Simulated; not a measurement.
# As4S8Na4, PBE: a self-consistent calculation at fixed positions

Program: an electronic-structure code (development build), plane waves with its own PAW datasets. The cell is strained, with displaced atoms. It was generated, and needn't be a real material.

## Input

Lengths are in Å, energies in eV and positions fractional. Keys for the starting density, mixing and convergence are left out.

```yaml
crystal:
  lattice:
    - [5.931225, -0.007858, -0.00492]
    - [-0.015142, 11.43495, 0.000273]
    - [-0.295305, 0.00052, 5.631128]
  atoms:
    - { symbol: As, position: [0.456502, 0.139012, 0.78219] }
    - { symbol: As, position: [0.531688, 0.640574, 0.727945] }
    - { symbol: As, position: [0.537, 0.860644, 0.220163] }
    - { symbol: As, position: [0.466525, 0.358347, 0.284606] }
    - { symbol: S, position: [0.529881, 0.158553, 0.369126] }
    - { symbol: S, position: [0.482252, 0.657834, 0.131813] }
    - { symbol: S, position: [0.475763, 0.844394, 0.634512] }
    - { symbol: S, position: [0.520947, 0.342056, 0.86356] }
    - { symbol: Na, position: [0.00564, 0.123795, 0.271379] }
    - { symbol: Na, position: [0.996412, 0.625025, 0.228955] }
    - { symbol: Na, position: [0.988036, 0.874821, 0.730466] }
    - { symbol: Na, position: [0.007614, 0.375425, 0.768179] }
    - { symbol: S, position: [0.092535, 0.378116, 0.275171] }
    - { symbol: S, position: [0.912807, 0.876591, 0.224482] }
    - { symbol: S, position: [0.916562, 0.62554, 0.730681] }
    - { symbol: S, position: [0.094425, 0.126167, 0.77964] }
kpoints:
  mp_grid: { grid: [3, 2, 3], shift: [0.0, 0.0, 0.5] }
magnetization:
  spin_polarized: false
scf:
  occupations: { method: fermi_dirac }
  lower_state_search: "off"
hamiltonian:
  pseudopotentials: { kind: paw }
  xc: pbe
basis:
  ecutwfc: 420
```

## Result

- Free energy: -32596.3477 eV per cell, -2037.2717 eV per atom (its zero depends on the PAW datasets)
- Energy extrapolated to zero smearing: -32596.3472 eV per cell
- Valence electrons: 144
- k-points at the start of the run: 10
- Spin: not polarised

Electrons near each atom are the smooth valence density's integral over a sphere (radii in Å: As 1.40, S 1.32, Na 1.40). The spheres may overlap, only waves up to 11 Å⁻¹ are summed, and the values aren't ionic charges.

| Atom | Electrons |
|---|---|
| As 1 | 14.04 |
| As 2 | 13.94 |
| As 3 | 13.96 |
| As 4 | 13.97 |
| S 5 | 5.29 |
| S 6 | 5.31 |
| S 7 | 5.27 |
| S 8 | 5.27 |
| Na 9 | 8.24 |
| Na 10 | 8.25 |
| Na 11 | 8.25 |
| Na 12 | 8.25 |
| S 13 | 5.34 |
| S 14 | 5.34 |
| S 15 | 5.30 |
| S 16 | 5.40 |

Long-wave Fourier components of the smooth valence density, as the integral over the cell of the density times exp(-iG·r), in electrons:

| h k l | d, Å | Re | Im |
|---|---|---|---|
| 0 1 0 | 11.435 | 0.27 | -0.01 |
| 1 0 0 | 5.923 | -21.4 | -0.70 |
| 0 2 0 | 5.718 | -17.2 | 0.04 |
| 0 0 1 | 5.631 | 0.61 | 0.36 |
| 1 -1 0 | 5.265 | 14.6 | 0.02 |
| 1 1 0 | 5.253 | -14.9 | 0.47 |
| 0 1 1 | 5.052 | -1.50 | 0.75 |
| 0 1 -1 | 5.051 | -1.21 | 1.19 |
| 1 0 -1 | 4.194 | -1.33 | 0.14 |
| 1 -2 0 | 4.119 | 16.1 | 0.14 |
| 1 2 0 | 4.108 | 13.7 | -0.18 |
| 0 2 1 | 4.012 | 20.3 | -1.57 |
| 0 2 -1 | 4.012 | -20.3 | -1.20 |
| 1 0 1 | 3.977 | 0.91 | -0.17 |

This state isn't known to be the ground state.
